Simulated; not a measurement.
# Ca2Mo2O8, PBE: a self-consistent calculation at fixed positions

Program: an electronic-structure code (development build), plane waves with its own PAW datasets. The cell is strained, with displaced atoms. It was generated, and needn't be a real material.

## Input

Lengths are in Å, energies in eV and positions fractional. Keys for the starting density, mixing and convergence are left out.

```yaml
crystal:
  lattice:
    - [-2.55096382, 5.3596547, 2.53667864]
    - [2.46051489, -5.36653895, 2.54575774]
    - [2.55667789, 5.36921029, -2.55109698]
  atoms:
    - { symbol: Ca, position: [0.60985078, 0.25192421, 0.86523167] }
    - { symbol: Ca, position: [0.39574115, 0.76872908, 0.14811985] }
    - { symbol: Mo, position: [0.1181047, 0.22994746, 0.35770159], spin: 2.0 }
    - { symbol: Mo, position: [0.8864172, 0.76329543, 0.6328968], spin: 2.0 }
    - { symbol: O, position: [0.16817936, 0.11074969, 0.86160155] }
    - { symbol: O, position: [0.74299867, 0.36619222, 0.5511858] }
    - { symbol: O, position: [0.82315629, 0.87143703, 0.12970806] }
    - { symbol: O, position: [0.23482112, 0.59790308, 0.43645306] }
    - { symbol: O, position: [0.0445887, 0.31873453, 0.71577502] }
    - { symbol: O, position: [0.40376809, 0.19841136, 0.22748246] }
    - { symbol: O, position: [0.96333802, 0.68000695, 0.29375389] }
    - { symbol: O, position: [0.61007131, 0.82447713, 0.77887983] }
kpoints:
  mp_grid: { grid: [4, 5, 4], shift: [0.0, 0.0, 0.0] }
magnetization:
  spin_polarized: true
scf:
  occupations: { method: fermi_dirac, width: 0.0823 }
hamiltonian:
  pseudopotentials: { kind: paw }
  xc: pbe
basis:
  ecutwfc: 420
```

## Result

- Free energy: -18090.2769 eV per cell, -1507.5231 eV per atom (its zero depends on the PAW datasets)
- Energy extrapolated to zero smearing: -18090.2769 eV per cell
- Valence electrons: 96
- k-points at the start of the run: 42
- Spin: collinear, with every site's spin moment under 0.01 μB

Electrons near each atom are the smooth valence density's integral over a sphere (radii in Å: Ca 1.40, Mo 1.40, O 0.95). The spheres may overlap, only waves up to 11 Å⁻¹ are summed, and the values aren't ionic charges.

| Atom | Electrons |
|---|---|
| Ca 1 | 8.66 |
| Ca 2 | 8.67 |
| Mo 3 | 15.50 |
| Mo 4 | 15.46 |
| O 5 | 6.21 |
| O 6 | 5.92 |
| O 7 | 6.12 |
| O 8 | 6.03 |
| O 9 | 5.70 |
| O 10 | 5.78 |
| O 11 | 5.77 |
| O 12 | 5.73 |

Long-wave Fourier components of the smooth valence density, as its integral over the cell times exp(-iG·r), in electrons:

| h k l | d, Å | Re | Im |
|---|---|---|---|
| 1 -1 1 | 5.364 | 2.34 | 0.48 |
| 0 1 -1 | 4.598 | 10.0 | -0.26 |
| 1 0 0 | 4.588 | 10.9 | 0.32 |
| 0 0 1 | 4.546 | -7.77 | -0.90 |
| 1 -1 0 | 4.542 | 8.75 | -0.82 |
| 1 0 -1 | 3.604 | -0.02 | -0.07 |
| 0 1 0 | 3.537 | 1.94 | -0.76 |
| 0 1 -2 | 2.995 | -27.5 | 0.79 |
| 2 -1 0 | 2.988 | 27.4 | -0.17 |
| 1 -2 1 | 2.954 | 27.0 | 0.84 |
| 1 0 1 | 2.951 | -26.7 | 0.92 |
| 1 -2 2 | 2.929 | -6.48 | -1.22 |
| 2 -1 1 | 2.921 | -4.70 | 0.69 |
| 1 -1 2 | 2.913 | -8.10 | -1.34 |

This state isn't known to be the ground state.
